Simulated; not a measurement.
# Pb4O2F2Br2, a composed functional: a self-consistent calculation at fixed positions

Program: an electronic-structure code (development build), plane waves with its own PAW datasets. The cell is a known structure type with other elements put in, then strained and with its atoms displaced. It was generated, and needn't be a real material.

## Input

Lengths are in Å, energies in eV and positions fractional. Keys for the starting density, mixing and convergence are left out.

```yaml
crystal:
  lattice:
    - [-5.895884, 0.084651, -0.028195]
    - [0.084651, -5.800302, -0.01775]
    - [-0.01142, 2.919608, 6.411252]
  atoms:
    - { symbol: Pb, position: [0.80279, 0.888961, 0.234771] }
    - { symbol: Pb, position: [0.180216, 0.336862, 0.284102] }
    - { symbol: Pb, position: [0.771535, 0.614802, 0.699992] }
    - { symbol: Pb, position: [0.238123, 0.093439, 0.707103] }
    - { symbol: O, position: [0.975073, 0.279045, 0.511888] }
    - { symbol: O, position: [0.006427, 0.769701, 0.492188] }
    - { symbol: F, position: [0.497709, 0.274382, 0.482011] }
    - { symbol: F, position: [0.476537, 0.741855, 0.540363] }
    - { symbol: Br, position: [0.767538, 0.244653, 0.97239] }
    - { symbol: Br, position: [0.222867, 0.710424, 0.032948] }
kpoints:
  mp_grid: { grid: [3, 4, 3], shift: [0.0, 0.5, 0.5] }
magnetization:
  spin_polarized: false
scf:
  occupations: { method: fermi_dirac }
  lower_state_search: "off"
hamiltonian:
  pseudopotentials: { kind: paw }
  xc: { exchange: r2scan, correlation: pbe }
basis:
  ecutwfc: 500
```

## Result

- Free energy: -56022.1610 eV per cell, -5602.2161 eV per atom (its zero depends on the PAW datasets)
- Energy extrapolated to zero smearing: -56022.1610 eV per cell
- Valence electrons: 96
- k-points at the start of the run: 18
- Spin: not polarised

Electrons near each atom are the smooth valence density's integral over a sphere (radii in Å: Pb 1.40, O 0.95, F 0.96, Br 1.40). The spheres may overlap, only waves up to 11 Å⁻¹ are summed, and the values aren't ionic charges.

| Atom | Electrons |
|---|---|
| Pb 1 | 11.77 |
| Pb 2 | 11.90 |
| Pb 3 | 11.86 |
| Pb 4 | 11.79 |
| O 5 | 5.69 |
| O 6 | 5.61 |
| F 7 | 6.71 |
| F 8 | 6.72 |
| Br 9 | 6.12 |
| Br 10 | 6.14 |

Long-wave Fourier components of the smooth valence density, as its integral over the cell times exp(-iG·r), in electrons:

| h k l | d, Å | Re | Im |
|---|---|---|---|
| 0 0 1 | 6.402 | -21.3 | 0.24 |
| 1 0 0 | 5.894 | 10.6 | 0.02 |
| 0 1 -1 | 5.295 | 5.55 | 3.41 |
| 0 1 0 | 5.270 | 0.76 | -1.20 |
| 1 0 -1 | 4.357 | 2.73 | 8.95 |
| 1 0 1 | 4.315 | 0.83 | -3.27 |
| 1 -1 0 | 3.989 | 14.9 | -1.78 |
| 1 -1 1 | 3.983 | 13.2 | 1.68 |
| 1 1 -1 | 3.896 | -16.4 | 4.45 |
| 1 1 0 | 3.870 | -13.3 | -3.01 |
| 0 1 -2 | 3.448 | -15.7 | 2.56 |
| 0 1 1 | 3.427 | -0.36 | 0.15 |
| 0 0 2 | 3.201 | -2.32 | -8.89 |
| 1 -1 -1 | 2.995 | -26.3 | 5.65 |

This state isn't known to be the ground state.
